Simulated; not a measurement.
# NaO3Nb, a composed functional: a self-consistent calculation at fixed positions

Program: an electronic-structure code (development build), plane waves with its own PAW datasets. The cell is a known structure type with other elements put in, at an estimated volume. It was generated, and needn't be a real material.

## Input

Lengths are in Å, energies in eV and positions fractional. Keys for the starting density, mixing and convergence are left out.

```yaml
crystal:
  lattice:
    - [3.650215, 0.0, 0.0]
    - [0.0, 3.650215, 0.0]
    - [0.0, 0.0, 3.650215]
  atoms:
    - { symbol: Na, position: [0.5, 0.5, 0.5] }
    - { symbol: O, position: [0.5, 0.0, 0.0] }
    - { symbol: O, position: [0.0, 0.5, 0.0] }
    - { symbol: O, position: [0.0, 0.0, 0.5] }
    - { symbol: Nb, position: [0.0, 0.0, 0.0] }
kpoints:
  mp_grid: { grid: [3, 3, 3], shift: [0, 0, 0] }
magnetization:
  spin_polarized: false
scf:
  occupations: { method: fermi_dirac }
hamiltonian:
  pseudopotentials: { kind: paw }
  xc: { exchange: pbesol, correlation: pbesol, exx: { coeff: 0.441 } }
basis:
  ecutwfc: 420
```

## Result

The hybrid ran on the mesh above. Its free energy and density were then corrected to a 5×5×5 mesh, by adding the change that a PBEsol run showed between the two meshes.

- Free energy: -7704.7851 eV per cell, -1540.9570 eV per atom (its zero depends on the PAW datasets)
- Valence electrons: 40
- k-points at the start of the run: 4
- Spin: not polarised

Electrons near each atom are the smooth valence density's integral over a sphere (radii in Å: Na 1.40, O 0.95, Nb 1.40). The spheres may overlap, only waves up to 11 Å⁻¹ are summed, and the values aren't ionic charges.

| Atom | Electrons |
|---|---|
| Na 1 | 8.39 |
| O 2 | 6.06 |
| O 3 | 6.06 |
| O 4 | 6.06 |
| Nb 5 | 13.77 |

Long-wave Fourier components of the smooth valence density, as its integral over the cell times exp(-iG·r), in electrons:

| h k l | d, Å | Re | Im |
|---|---|---|---|
| 0 0 1 | 3.650 | 5.81 | 0.00 |
| 0 1 0 | 3.650 | 5.81 | 0.00 |
| 1 0 0 | 3.650 | 5.81 | 0.00 |
| 0 1 1 | 2.581 | 7.64 | 0.00 |
| 0 1 -1 | 2.581 | 7.64 | 0.00 |
| 1 0 1 | 2.581 | 7.64 | 0.00 |
| 1 0 -1 | 2.581 | 7.64 | 0.00 |
| 1 1 0 | 2.581 | 7.64 | 0.00 |
| 1 -1 0 | 2.581 | 7.64 | 0.00 |
| 1 1 1 | 2.107 | -11.4 | 0.00 |
| 1 1 -1 | 2.107 | -11.4 | 0.00 |
| 1 -1 1 | 2.107 | -11.4 | 0.00 |
| 1 -1 -1 | 2.107 | -11.4 | 0.00 |
| 0 0 2 | 1.825 | 16.2 | 0.00 |

This state isn't known to be the ground state.
